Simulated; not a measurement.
# Tb4Se3N2, r2SCAN: a self-consistent calculation at fixed positions

Program: an electronic-structure code (development build), plane waves with its own PAW datasets. The cell is disordered. It was generated, and needn't be a real material.

## Input

Lengths are in Å, energies in eV and positions fractional. Keys for the starting density, mixing and convergence are left out.

```yaml
crystal:
  lattice:
    - [6.409736, 0.107901, -0.985436]
    - [-0.08092, 5.192224, -0.180036]
    - [1.451583, -0.642578, 6.060529]
  atoms:
    - { symbol: Tb, position: [0.411474, 0.798131, 0.200792] }
    - { symbol: Tb, position: [0.084282, 0.153437, 0.582496] }
    - { symbol: Se, position: [0.111725, 0.15535, 0.063792] }
    - { symbol: "N", position: [0.28968, 0.876317, 0.821717] }
    - { symbol: "N", position: [0.684075, 0.185666, 0.530468] }
    - { symbol: Se, position: [0.982046, 0.656891, 0.291291] }
    - { symbol: Se, position: [0.008831, 0.633003, 0.890914] }
    - { symbol: Tb, position: [0.652195, 0.697785, 0.639038] }
    - { symbol: Tb, position: [0.684038, 0.257633, 0.980786] }
kpoints:
  mp_grid: { grid: [3, 4, 3], shift: [0.0, 0.0, 0.5] }
magnetization:
  spin_polarized: false
scf:
  occupations: { method: fermi_dirac, width: 0.0167 }
  lower_state_search: standard
hamiltonian:
  pseudopotentials: { kind: paw }
  xc: r2scan
basis:
  ecutwfc: 500
```

## Result

- Free energy: -57011.5983 eV per cell, -6334.6220 eV per atom (its zero depends on the PAW datasets)
- Energy extrapolated to zero smearing: -57011.5894 eV per cell
- Valence electrons: 134
- k-points at the start of the run: 19
- Spin: not polarised

Electrons near each atom are the smooth valence density's integral over a sphere (radii in Å: Tb 1.40, Se 1.40, N 1.02). The spheres may overlap, only waves up to 11 Å⁻¹ are summed, and the values aren't ionic charges.

| Atom | Electrons |
|---|---|
| Tb 1 | 16.82 |
| Tb 2 | 16.74 |
| Se 3 | 15.08 |
| N 4 | 4.59 |
| N 5 | 4.50 |
| Se 6 | 15.14 |
| Se 7 | 15.15 |
| Tb 8 | 16.77 |
| Tb 9 | 16.82 |

Long-wave Fourier components of the smooth valence density, as its integral over the cell times exp(-iG·r), in electrons:

| h k l | d, Å | Re | Im |
|---|---|---|---|
| 1 0 0 | 6.464 | 21.1 | 3.01 |
| 0 0 1 | 6.183 | 14.6 | 1.77 |
| 0 1 0 | 5.144 | 3.48 | 10.6 |
| 1 0 1 | 4.663 | -11.2 | -3.66 |
| 1 0 -1 | 4.295 | 14.9 | -6.07 |
| 0 1 -1 | 4.260 | -10.7 | -6.45 |
| 1 1 0 | 4.061 | -3.29 | -27.4 |
| 1 -1 0 | 3.990 | -7.36 | -6.43 |
| 0 1 1 | 3.707 | 5.79 | -9.91 |
| 1 -1 1 | 3.627 | -23.7 | 3.31 |
| 1 1 -1 | 3.491 | 7.34 | 9.81 |
| 1 1 1 | 3.305 | 12.4 | 6.12 |
| 2 0 0 | 3.232 | 17.6 | -31.1 |
| 1 -1 -1 | 3.133 | -23.9 | -24.4 |

This state isn't known to be the ground state.
